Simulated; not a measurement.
# Co2Sb2S2, a composed functional: a self-consistent calculation at fixed positions

Program: an electronic-structure code (development build), plane waves with its own PAW datasets. The cell matches entry 9004093 of the Crystallography Open Database, at 0.986 times its volume per atom.

## Input

Lengths are in Å, energies in eV and positions fractional. Keys for the starting density, mixing and convergence are left out.

```yaml
crystal:
  lattice:
    - [4.849494, 0.0, 0.0]
    - [0.0, 5.823771, 0.0]
    - [0.0, 0.0, 3.590596]
  atoms:
    - { symbol: Co, position: [0.2806, 0.0, 0.0] }
    - { symbol: Co, position: [0.7194, 0.5, 0.5] }
    - { symbol: Sb, position: [0.0412, 0.374, 0.0] }
    - { symbol: Sb, position: [0.9588, 0.874, 0.5] }
    - { symbol: S, position: [0.454, 0.6337, 0.0] }
    - { symbol: S, position: [0.546, 0.1337, 0.5] }
kpoints:
  mp_grid: { grid: [3, 2, 3], shift: [0, 0, 0] }
magnetization:
  spin_polarized: false
scf:
  occupations: { method: cold, width: 0.0148 }
hamiltonian:
  pseudopotentials: { kind: paw }
  xc:
    exchange: pbe
    correlation: pbe
    exx: [{ coeff: 0.351, omega: 0.471 }, { coeff: 0.123 }]
basis:
  ecutwfc: 420
```

## Result

The hybrid ran on the mesh above. Its free energy and density were then corrected to a 4×3×5 mesh, by adding the change that a PBE run showed between the two meshes.

- Free energy: -25034.6734 eV per cell, -4172.4456 eV per atom (its zero depends on the PAW datasets)
- Valence electrons: 76
- k-points at the start of the run: 8
- Spin: not polarised

Electrons near each atom are the smooth valence density's integral over a sphere (radii in Å: Co 1.39, Sb 1.40, S 1.32). The spheres may overlap, only waves up to 11 Å⁻¹ are summed, and the values aren't ionic charges.

| Atom | Electrons |
|---|---|
| Co 1 | 17.17 |
| Co 2 | 17.17 |
| Sb 3 | 13.25 |
| Sb 4 | 13.25 |
| S 5 | 5.49 |
| S 6 | 5.49 |

Long-wave Fourier components of the smooth valence density, as its integral over the cell times exp(-iG·r), in electrons:

| h k l | d, Å | Re | Im |
|---|---|---|---|
| 1 0 0 | 4.849 | 8.91 | 0.00 |
| 1 1 0 | 3.727 | -2.31 | -22.3 |
| 1 -1 0 | 3.727 | 2.31 | -22.3 |
| 0 1 1 | 3.056 | 9.39 | -8.82 |
| 0 1 -1 | 3.056 | 9.39 | -8.82 |
| 0 2 0 | 2.912 | 24.2 | 12.4 |
| 1 0 1 | 2.886 | 0.00 | -30.2 |
| 1 0 -1 | 2.886 | 0.00 | -30.2 |
| 1 1 1 | 2.586 | -12.4 | -13.4 |
| 1 1 -1 | 2.586 | -12.4 | -13.4 |
| 1 -1 1 | 2.586 | -12.4 | 13.4 |
| 1 -1 -1 | 2.586 | -12.4 | 13.4 |
| 1 2 0 | 2.496 | -4.04 | 17.9 |
| 1 -2 0 | 2.496 | -4.04 | -17.9 |

This state isn't known to be the ground state.
